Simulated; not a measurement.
# N3Ca3Ge, r2SCAN: a self-consistent calculation at fixed positions

Program: an electronic-structure code (development build), plane waves with its own PAW datasets. The cell is disordered. It was generated, and needn't be a real material.

## Input

Lengths are in Å, energies in eV and positions fractional. Keys for the starting density, mixing and convergence are left out.

```yaml
crystal:
  lattice:
    - [4.677371, -0.321727, -0.293203]
    - [0.573027, 5.192752, -1.303898]
    - [-0.668937, -0.248731, 5.021597]
  atoms:
    - { symbol: "N", position: [0.422753, 0.65469, 0.983515] }
    - { symbol: "N", position: [0.36304, 0.957405, 0.886429] }
    - { symbol: Ca, position: [0.888177, 0.679399, 0.374173] }
    - { symbol: Ca, position: [0.885015, 0.072567, 0.028477] }
    - { symbol: "N", position: [0.409083, 0.658826, 0.607046] }
    - { symbol: Ca, position: [0.504272, 0.183141, 0.496225] }
    - { symbol: Ge, position: [0.053, 0.413856, 0.770991] }
kpoints:
  mp_grid: { grid: [4, 4, 4], shift: [0.0, 0.5, 0.5] }
magnetization:
  spin_polarized: false
scf:
  occupations: { method: fermi_dirac }
  lower_state_search: "off"
hamiltonian:
  pseudopotentials: { kind: paw }
  xc: r2scan
basis:
  ecutwfc: 500
```

## Result

- Free energy: -10917.1905 eV per cell, -1559.5986 eV per atom (its zero depends on the PAW datasets)
- Energy extrapolated to zero smearing: -10917.1350 eV per cell
- Valence electrons: 59
- k-points at the start of the run: 32
- Spin: not polarised

Electrons near each atom are the smooth valence density's integral over a sphere (radii in Å: N 1.02, Ca 1.40, Ge 1.40). The spheres may overlap, only waves up to 11 Å⁻¹ are summed, and the values aren't ionic charges.

| Atom | Electrons |
|---|---|
| N 1 | 4.53 |
| N 2 | 4.59 |
| Ca 3 | 8.56 |
| Ca 4 | 8.62 |
| N 5 | 4.55 |
| Ca 6 | 8.54 |
| Ge 7 | 13.06 |

Long-wave Fourier components of the smooth valence density, as its integral over the cell times exp(-iG·r), in electrons:

| h k l | d, Å | Re | Im |
|---|---|---|---|
| 0 1 0 | 5.135 | -4.27 | -1.34 |
| 0 0 1 | 4.756 | 0.26 | 10.9 |
| 1 0 0 | 4.612 | 4.99 | -1.37 |
| 0 1 -1 | 4.157 | 0.16 | 7.22 |
| 1 0 -1 | 3.660 | -4.19 | -3.59 |
| 1 -1 0 | 3.435 | -7.97 | 7.40 |
| 1 1 0 | 3.427 | -7.31 | 0.95 |
| 1 1 -1 | 3.362 | 2.42 | -3.37 |
| 0 1 1 | 3.065 | 11.2 | -7.10 |
| 1 0 1 | 3.046 | 14.9 | 0.62 |
| 1 -1 1 | 2.872 | -9.98 | 4.62 |
| 1 -1 -1 | 2.705 | 11.4 | 21.4 |
| 0 2 -1 | 2.605 | 21.3 | -2.69 |
| 0 2 0 | 2.567 | 1.21 | -7.63 |

This state isn't known to be the ground state.
